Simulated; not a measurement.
# AlTl, a composed functional: a self-consistent calculation at fixed positions

Program: an electronic-structure code (development build), plane waves with its own PAW datasets. The cell is a known structure type with other elements put in, then strained and with its atoms displaced. It was generated, and needn't be a real material.

## Input

Lengths are in Å, energies in eV and positions fractional. Keys for the starting density, mixing and convergence are left out.

```yaml
crystal:
  lattice:
    - [0.0011, 2.785396, 2.785633]
    - [2.78876, -0.003313, 2.790046]
    - [2.787153, 2.788202, -0.001706]
  atoms:
    - { symbol: Al, position: [0.491188, 0.505546, 0.51584] }
    - { symbol: Tl, position: [0.011666, 0.965838, 0.01238] }
kpoints:
  mp_grid: { grid: [6, 6, 6], shift: [0.0, 0.0, 0.0] }
magnetization:
  spin_polarized: false
scf:
  occupations: { method: methfessel_paxton, width: 0.0789 }
  lower_state_search: "off"
hamiltonian:
  pseudopotentials: { kind: paw }
  xc: { exchange: { pbe: 0.3, rpw86: 0.7 }, correlation: vwn5 }
basis:
  ecutwfc: 420
```

## Result

- Free energy: -12155.6800 eV per cell, -6077.8400 eV per atom (its zero depends on the PAW datasets)
- Energy extrapolated to zero smearing: -12155.6799 eV per cell
- Valence electrons: 16
- k-points at the start of the run: 112
- Spin: not polarised

Electrons near each atom are the smooth valence density's integral over a sphere (radii in Å: Al 1.40, Tl 1.40). The spheres may overlap, only waves up to 11 Å⁻¹ are summed, and the values aren't ionic charges.

| Atom | Electrons |
|---|---|
| Al 1 | 2.10 |
| Tl 2 | 11.54 |

Long-wave Fourier components of the smooth valence density, as its integral over the cell times exp(-iG·r), in electrons:

| h k l | d, Å | Re | Im |
|---|---|---|---|
| 0 1 0 | 3.223 | 6.60 | 1.62 |
| 0 0 1 | 3.221 | 6.75 | -0.51 |
| 1 1 1 | 3.218 | 6.75 | 0.53 |
| 1 0 0 | 3.216 | 6.75 | -0.59 |
| 1 1 0 | 2.789 | 6.64 | 0.90 |
| 1 0 1 | 2.788 | 6.63 | -0.97 |
| 0 1 1 | 2.787 | 6.64 | 0.81 |
| 0 1 -1 | 1.974 | 3.38 | 1.04 |
| 1 2 1 | 1.972 | 3.39 | 1.01 |
| 1 -1 0 | 1.972 | 3.37 | -1.04 |
| 1 1 2 | 1.971 | 3.52 | -0.03 |
| 1 0 -1 | 1.970 | 3.52 | 0.00 |
| 2 1 1 | 1.970 | 3.51 | -0.03 |
| 1 2 0 | 1.683 | 2.54 | 0.91 |

This state isn't known to be the ground state.
